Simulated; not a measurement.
# Be2O2, a composed functional: a self-consistent calculation at fixed positions

Program: an electronic-structure code (development build), plane waves with its own PAW datasets. The cell matches entry 1010943 of the Crystallography Open Database, at 1.037 times its volume per atom.

## Input

Lengths are in Å, energies in eV and positions fractional. Keys for the starting density, mixing and convergence are left out.

```yaml
crystal:
  lattice:
    - [2.717662, 0.0, 0.0]
    - [-1.358831, 2.353566, 0.0]
    - [0.0, 0.0, 4.422148]
  atoms:
    - { symbol: Be, position: [0.3333, 0.6667, 0.0] }
    - { symbol: Be, position: [0.6666, 0.3333, 0.5] }
    - { symbol: O, position: [0.3333, 0.6667, 0.375] }
    - { symbol: O, position: [0.6666, 0.3333, 0.875] }
kpoints:
  mp_grid: { grid: [8, 8, 4], shift: [0.0, 0.0, 0.5] }
magnetization:
  spin_polarized: false
scf:
  occupations: { method: fermi_dirac, width: 0.0141 }
  lower_state_search: "off"
hamiltonian:
  pseudopotentials: { kind: paw }
  xc: { exchange: { b88: 0.37, rpw86: 0.63 }, correlation: lyp }
basis:
  ecutwfc: 420
```

## Result

- Free energy: -1339.2360 eV per cell, -334.8090 eV per atom (its zero depends on the PAW datasets)
- Energy extrapolated to zero smearing: -1339.2360 eV per cell
- Valence electrons: 16
- k-points at the start of the run: 42
- Spin: not polarised

Electrons near each atom are the smooth valence density's integral over a sphere (radii in Å: Be 1.31, O 0.95). The spheres may overlap, only waves up to 11 Å⁻¹ are summed, and the values aren't ionic charges.

| Atom | Electrons |
|---|---|
| Be 1 | 4.23 |
| Be 2 | 4.23 |
| O 3 | 5.94 |
| O 4 | 5.94 |

Long-wave Fourier components of the smooth valence density, as its integral over the cell times exp(-iG·r), in electrons:

| h k l | d, Å | Re | Im |
|---|---|---|---|
| 0 1 0 | 2.354 | -4.06 | 0.00 |
| 1 0 0 | 2.354 | -4.06 | 0.00 |
| 1 -1 0 | 2.354 | -4.06 | 0.00 |
| 0 0 2 | 2.211 | 0.39 | 7.11 |
| 0 1 1 | 2.078 | 4.02 | -3.77 |
| 0 1 -1 | 2.078 | -4.02 | -3.77 |
| 1 0 1 | 2.078 | -4.03 | 3.77 |
| 1 0 -1 | 2.078 | 4.02 | 3.77 |
| 1 -1 1 | 2.078 | 4.03 | -3.77 |
| 1 -1 -1 | 2.078 | -4.02 | -3.77 |
| 0 1 2 | 1.611 | -0.01 | -2.13 |
| 0 1 -2 | 1.611 | -0.01 | 2.13 |
| 1 0 2 | 1.611 | -0.01 | -2.13 |
| 1 0 -2 | 1.611 | -0.01 | 2.13 |

This state isn't known to be the ground state.
